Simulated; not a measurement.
# SmBPd3, PBE: a self-consistent calculation at fixed positions

Program: an electronic-structure code (development build), plane waves with its own PAW datasets. The cell matches entry 1511297 of the Crystallography Open Database, at 1.036 times its volume per atom.

## Input

Lengths are in Å, energies in eV and positions fractional. Keys for the starting density, mixing and convergence are left out.

```yaml
crystal:
  lattice:
    - [4.20543, 0.0, 0.0]
    - [0.0, 4.20543, 0.0]
    - [0.0, 0.0, 4.20543]
  atoms:
    - { symbol: Sm, position: [0.0, 0.0, 0.0] }
    - { symbol: B, position: [0.5, 0.5, 0.5] }
    - { symbol: Pd, position: [0.0, 0.5, 0.5] }
    - { symbol: Pd, position: [0.5, 0.0, 0.5] }
    - { symbol: Pd, position: [0.5, 0.5, 0.0] }
kpoints:
  mp_grid: { grid: [4, 4, 4], shift: [0.0, 0.0, 0.0] }
magnetization:
  spin_polarized: false
scf:
  occupations: { method: fermi_dirac }
  lower_state_search: "off"
hamiltonian:
  pseudopotentials: { kind: paw }
  xc: pbe
basis:
  ecutwfc: 420
```

## Result

- Free energy: -29316.8656 eV per cell, -5863.3731 eV per atom (its zero depends on the PAW datasets)
- Energy extrapolated to zero smearing: -29316.4451 eV per cell
- Valence electrons: 73
- k-points at the start of the run: 10
- Spin: not polarised

Electrons near each atom are the smooth valence density's integral over a sphere (radii in Å: Sm 1.40, B 1.15, Pd 1.40). The spheres may overlap, only waves up to 11 Å⁻¹ are summed, and the values aren't ionic charges.

| Atom | Electrons |
|---|---|
| Sm 1 | 13.83 |
| B 2 | 3.30 |
| Pd 3 | 17.59 |
| Pd 4 | 17.59 |
| Pd 5 | 17.59 |

Long-wave Fourier components of the smooth valence density, as its integral over the cell times exp(-iG·r), in electrons:

| h k l | d, Å | Re | Im |
|---|---|---|---|
| 0 0 1 | 4.205 | -4.97 | 0.00 |
| 0 1 0 | 4.205 | -4.97 | 0.00 |
| 1 0 0 | 4.205 | -4.97 | 0.00 |
| 0 1 1 | 2.974 | -1.66 | 0.00 |
| 0 1 -1 | 2.974 | -1.66 | 0.00 |
| 1 0 1 | 2.974 | -1.66 | 0.00 |
| 1 0 -1 | 2.974 | -1.66 | 0.00 |
| 1 1 0 | 2.974 | -1.66 | 0.00 |
| 1 -1 0 | 2.974 | -1.66 | 0.00 |
| 1 1 1 | 2.428 | 34.4 | 0.00 |
| 1 1 -1 | 2.428 | 34.4 | 0.00 |
| 1 -1 1 | 2.428 | 34.4 | 0.00 |
| 1 -1 -1 | 2.428 | 34.4 | 0.00 |
| 0 0 2 | 2.103 | 29.9 | 0.00 |

This state isn't known to be the ground state.
